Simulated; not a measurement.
# Sn4Se4, a composed functional: a self-consistent calculation at fixed positions

Program: an electronic-structure code (development build), plane waves with its own PAW datasets. The cell is a known structure type with other elements put in, then strained and with its atoms displaced. It was generated, and needn't be a real material.

## Input

Lengths are in Å, energies in eV and positions fractional. Keys for the starting density, mixing and convergence are left out.

```yaml
crystal:
  lattice:
    - [4.599729, 0.059387, 0.000403]
    - [0.051794, 4.079842, -0.048239]
    - [0.000993, -0.136257, 11.479364]
  atoms:
    - { symbol: Sn, position: [0.07572, 0.195532, 0.887444] }
    - { symbol: Sn, position: [0.340323, 0.316596, 0.375934] }
    - { symbol: Sn, position: [0.643437, 0.748944, 0.621713] }
    - { symbol: Sn, position: [0.879378, 0.763918, 0.149082] }
    - { symbol: Se, position: [0.509294, 0.258643, 0.133002] }
    - { symbol: Se, position: [0.921915, 0.296283, 0.67279] }
    - { symbol: Se, position: [0.012318, 0.762308, 0.36502] }
    - { symbol: Se, position: [0.406887, 0.79027, 0.842978] }
kpoints:
  mp_grid: { grid: [4, 5, 2], shift: [0.0, 0.5, 0.0] }
magnetization:
  spin_polarized: false
scf:
  occupations: { method: fermi_dirac }
  lower_state_search: "off"
hamiltonian:
  pseudopotentials: { kind: paw }
  xc: { exchange: r2scan, correlation: pbesol }
basis:
  ecutwfc: 500
```

## Result

- Free energy: -46127.9444 eV per cell, -5765.9930 eV per atom (its zero depends on the PAW datasets)
- Energy extrapolated to zero smearing: -46127.9438 eV per cell
- Valence electrons: 120
- k-points at the start of the run: 22
- Spin: not polarised

Electrons near each atom are the smooth valence density's integral over a sphere (radii in Å: Sn 1.40, Se 1.40). The spheres may overlap, only waves up to 11 Å⁻¹ are summed, and the values aren't ionic charges.

| Atom | Electrons |
|---|---|
| Sn 1 | 12.32 |
| Sn 2 | 12.23 |
| Sn 3 | 12.30 |
| Sn 4 | 12.20 |
| Se 5 | 15.06 |
| Se 6 | 15.36 |
| Se 7 | 15.31 |
| Se 8 | 15.29 |

Long-wave Fourier components of the smooth valence density, as its integral over the cell times exp(-iG·r), in electrons:

| h k l | d, Å | Re | Im |
|---|---|---|---|
| 0 0 1 | 11.477 | 0.44 | 1.33 |
| 0 0 2 | 5.739 | -17.6 | 1.67 |
| 1 0 0 | 4.599 | 5.37 | 0.45 |
| 1 0 1 | 4.270 | -11.0 | -4.31 |
| 1 0 -1 | 4.268 | -6.00 | -5.06 |
| 0 1 0 | 4.078 | -0.08 | 1.49 |
| 0 1 -1 | 3.872 | 6.70 | -9.66 |
| 0 0 3 | 3.826 | -0.74 | -8.19 |
| 0 1 1 | 3.814 | 9.39 | -2.89 |
| 1 0 2 | 3.590 | 34.3 | 5.46 |
| 1 0 -2 | 3.587 | -41.1 | -11.1 |
| 0 1 -2 | 3.362 | 10.1 | -7.67 |
| 0 1 2 | 3.288 | -8.30 | 3.59 |
| 1 1 0 | 3.091 | -8.42 | 0.56 |

This state isn't known to be the ground state.
